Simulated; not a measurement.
# Ga6Hf4, r2SCAN: a self-consistent calculation at fixed positions

Program: an electronic-structure code (development build), plane waves with its own PAW datasets. The cell is strained, with displaced atoms. It was generated, and needn't be a real material.

## Input

Lengths are in Å, energies in eV and positions fractional. Keys for the starting density, mixing and convergence are left out.

```yaml
crystal:
  lattice:
    - [-4.499848, 0.099511, 2.753784]
    - [4.589555, 0.001876, 2.907918]
    - [-0.025917, 6.933093, 2.957123]
  atoms:
    - { symbol: Ga, position: [0.622939, 0.614686, 0.015399] }
    - { symbol: Ga, position: [0.354486, 0.860168, 0.475015] }
    - { symbol: Hf, position: [0.739392, 0.106169, 0.109235] }
    - { symbol: Hf, position: [0.236468, 0.858641, 0.883882] }
    - { symbol: Hf, position: [0.926931, 0.03336, 0.602441] }
    - { symbol: Hf, position: [0.649211, 0.496598, 0.39115] }
    - { symbol: Ga, position: [0.204568, 0.56445, 0.238205] }
    - { symbol: Ga, position: [0.84566, 0.468367, 0.759674] }
    - { symbol: Ga, position: [0.347639, 0.442207, 0.726969] }
    - { symbol: Ga, position: [0.186559, 0.044334, 0.278148] }
kpoints:
  mp_grid: { grid: [4, 4, 3], shift: [0.0, 0.5, 0.0] }
magnetization:
  spin_polarized: false
scf:
  occupations: { method: fermi_dirac, width: 0.0302 }
  lower_state_search: "off"
hamiltonian:
  pseudopotentials: { kind: paw }
  xc: r2scan
basis:
  ecutwfc: 500
```

## Result

- Free energy: -85676.7896 eV per cell, -8567.6790 eV per atom (its zero depends on the PAW datasets)
- Energy extrapolated to zero smearing: -85676.7839 eV per cell
- Valence electrons: 182
- k-points at the start of the run: 24
- Spin: not polarised

Electrons near each atom are the smooth valence density's integral over a sphere (radii in Å: Ga 1.40, Hf 1.40). The spheres may overlap, only waves up to 11 Å⁻¹ are summed, and the values aren't ionic charges.

| Atom | Electrons |
|---|---|
| Ga 1 | 12.41 |
| Ga 2 | 12.55 |
| Hf 3 | 23.98 |
| Hf 4 | 23.92 |
| Hf 5 | 23.98 |
| Hf 6 | 23.99 |
| Ga 7 | 12.49 |
| Ga 8 | 12.44 |
| Ga 9 | 12.37 |
| Ga 10 | 12.61 |

Long-wave Fourier components of the smooth valence density, as its integral over the cell times exp(-iG·r), in electrons:

| h k l | d, Å | Re | Im |
|---|---|---|---|
| 0 0 1 | 6.878 | -3.47 | -2.93 |
| 0 1 1 | 4.624 | -1.62 | 9.35 |
| 0 1 0 | 4.567 | 8.25 | 9.33 |
| 1 -1 0 | 4.542 | 0.50 | -5.77 |
| 1 0 1 | 4.533 | 6.16 | 14.8 |
| 1 0 0 | 4.417 | -0.34 | 5.25 |
| 1 -1 1 | 3.829 | -23.3 | 7.42 |
| 1 -1 -1 | 3.753 | -27.5 | 1.51 |
| 0 0 2 | 3.439 | -4.16 | 2.14 |
| 0 1 2 | 3.374 | -6.90 | -13.7 |
| 1 0 2 | 3.364 | 15.7 | 2.14 |
| 0 1 -1 | 3.307 | 11.4 | 3.18 |
| 1 0 -1 | 3.225 | -14.5 | -14.4 |
| 1 1 1 | 2.828 | -3.48 | 13.7 |

This state isn't known to be the ground state.
